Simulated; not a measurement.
# Eu4Pd2Ge6, PBE: a self-consistent calculation at fixed positions

Program: an electronic-structure code (development build), plane waves with its own PAW datasets. The cell is a known structure type with other elements put in, then strained and with its atoms displaced. It was generated, and needn't be a real material.

## Input

Lengths are in Å, energies in eV and positions fractional. Keys for the starting density, mixing and convergence are left out.

```yaml
crystal:
  lattice:
    - [3.937781, 7.028313, 0.126184]
    - [-4.291596, 7.232588, -0.29534]
    - [0.220866, -0.051172, 4.425465]
  atoms:
    - { symbol: Eu, position: [0.519963, 0.493683, 0.98487] }
    - { symbol: Eu, position: [0.5125, 0.000527, 0.00636] }
    - { symbol: Eu, position: [0.009603, 0.485948, 0.99895] }
    - { symbol: Pd, position: [0.366533, 0.306412, 0.494885] }
    - { symbol: Pd, position: [0.669191, 0.651531, 0.506728] }
    - { symbol: Ge, position: [0.13729, 0.179894, 0.473602] }
    - { symbol: Ge, position: [0.830749, 0.350099, 0.50802] }
    - { symbol: Ge, position: [0.648816, 0.188177, 0.529372] }
    - { symbol: Ge, position: [0.820555, 0.864307, 0.486579] }
    - { symbol: Ge, position: [0.188088, 0.64219, 0.50408] }
    - { symbol: Ge, position: [0.276056, 0.866993, 0.531008] }
    - { symbol: Eu, position: [0.018211, 0.999047, 0.967403] }
kpoints:
  mp_grid: { grid: [3, 3, 4], shift: [0.0, 0.0, 0.0] }
magnetization:
  spin_polarized: false
scf:
  occupations: { method: fermi_dirac }
  lower_state_search: "off"
hamiltonian:
  pseudopotentials: { kind: paw }
  xc: pbe
basis:
  ecutwfc: 420
```

## Result

- Free energy: -74760.0091 eV per cell, -6230.0008 eV per atom (its zero depends on the PAW datasets)
- Energy extrapolated to zero smearing: -74758.3244 eV per cell
- Valence electrons: 188
- k-points at the start of the run: 19
- Spin: not polarised

Electrons near each atom are the smooth valence density's integral over a sphere (radii in Å: Eu 1.40, Pd 1.40, Ge 1.40). The spheres may overlap, only waves up to 11 Å⁻¹ are summed, and the values aren't ionic charges.

| Atom | Electrons |
|---|---|
| Eu 1 | 14.76 |
| Eu 2 | 14.73 |
| Eu 3 | 14.75 |
| Pd 4 | 17.88 |
| Pd 5 | 17.50 |
| Ge 6 | 13.44 |
| Ge 7 | 13.68 |
| Ge 8 | 13.96 |
| Ge 9 | 13.11 |
| Ge 10 | 13.16 |
| Ge 11 | 13.32 |
| Eu 12 | 14.89 |

Long-wave Fourier components of the smooth valence density, as its integral over the cell times exp(-iG·r), in electrons:

| h k l | d, Å | Re | Im |
|---|---|---|---|
| 0 1 0 | 7.253 | -3.38 | -8.65 |
| 1 1 0 | 7.123 | 1.14 | -1.82 |
| 1 0 0 | 6.958 | -3.70 | 1.44 |
| 0 0 1 | 4.408 | -47.8 | 5.91 |
| 1 2 0 | 4.196 | 6.18 | 7.11 |
| 1 -1 0 | 4.096 | 6.48 | -8.60 |
| 2 1 0 | 4.025 | 6.84 | -15.6 |
| 0 1 -1 | 3.943 | 4.14 | 3.23 |
| 1 0 1 | 3.857 | 1.73 | -1.50 |
| 1 1 -1 | 3.781 | -2.18 | -9.54 |
| 1 1 1 | 3.716 | -0.78 | 5.68 |
| 0 2 0 | 3.626 | 7.53 | 4.30 |
| 0 1 1 | 3.612 | 1.44 | 4.82 |
| 1 0 -1 | 3.603 | 3.42 | 0.32 |

This state isn't known to be the ground state.
